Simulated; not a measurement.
# B2YAs3, r2SCAN: a self-consistent calculation at fixed positions

Program: an electronic-structure code (development build), plane waves with its own PAW datasets. The cell is a known structure type with other elements put in, at an estimated volume. It was generated, and needn't be a real material.

## Input

Lengths are in Å, energies in eV and positions fractional. Keys for the starting density, mixing and convergence are left out.

```yaml
crystal:
  lattice:
    - [2.913633, 5.040928, 0.0]
    - [2.913633, -5.040928, 0.0]
    - [0.022045, 0.0, -3.324427]
  atoms:
    - { symbol: B, position: [0.332, 0.668, 0.0] }
    - { symbol: B, position: [0.668, 0.332, 0.0] }
    - { symbol: "Y", position: [0.0, 0.0, 0.0] }
    - { symbol: As, position: [0.5, 0.0, 0.5] }
    - { symbol: As, position: [0.0, 0.5, 0.5] }
    - { symbol: As, position: [0.5, 0.5, 0.5] }
kpoints:
  mp_grid: { grid: [4, 4, 5], shift: [0.0, 0.0, 0.5] }
magnetization:
  spin_polarized: false
scf:
  occupations: { method: gaussian, width: 0.1027 }
  lower_state_search: "off"
hamiltonian:
  pseudopotentials: { kind: paw }
  xc: r2scan
basis:
  ecutwfc: 500
```

## Result

- Free energy: -18763.2952 eV per cell, -3127.2159 eV per atom (its zero depends on the PAW datasets)
- Energy extrapolated to zero smearing: -18763.2808 eV per cell
- Valence electrons: 62
- k-points at the start of the run: 27
- Spin: not polarised

Electrons near each atom are the smooth valence density's integral over a sphere (radii in Å: B 1.15, Y 1.40, As 1.40). The spheres may overlap, only waves up to 11 Å⁻¹ are summed, and the values aren't ionic charges.

| Atom | Electrons |
|---|---|
| B 1 | 2.62 |
| B 2 | 2.62 |
| Y 3 | 8.78 |
| As 4 | 14.14 |
| As 5 | 14.14 |
| As 6 | 14.12 |

Long-wave Fourier components of the smooth valence density, as its integral over the cell times exp(-iG·r), in electrons:

| h k l | d, Å | Re | Im |
|---|---|---|---|
| 0 1 0 | 5.045 | -6.97 | 0.00 |
| 1 0 0 | 5.045 | -6.97 | 0.00 |
| 1 -1 0 | 5.041 | -7.08 | 0.00 |
| 0 0 1 | 3.324 | -23.2 | 0.00 |
| 1 1 0 | 2.914 | -2.34 | 0.00 |
| 1 -2 0 | 2.911 | -2.34 | 0.00 |
| 2 -1 0 | 2.911 | -2.34 | 0.00 |
| 0 1 1 | 2.783 | 13.0 | 0.00 |
| 1 0 1 | 2.783 | 13.0 | 0.00 |
| 1 -1 1 | 2.775 | 12.9 | 0.00 |
| 1 -1 -1 | 2.775 | 12.9 | 0.00 |
| 0 1 -1 | 2.769 | 13.0 | 0.00 |
| 1 0 -1 | 2.769 | 13.0 | 0.00 |
| 0 2 0 | 2.522 | 29.7 | 0.00 |

This state isn't known to be the ground state.
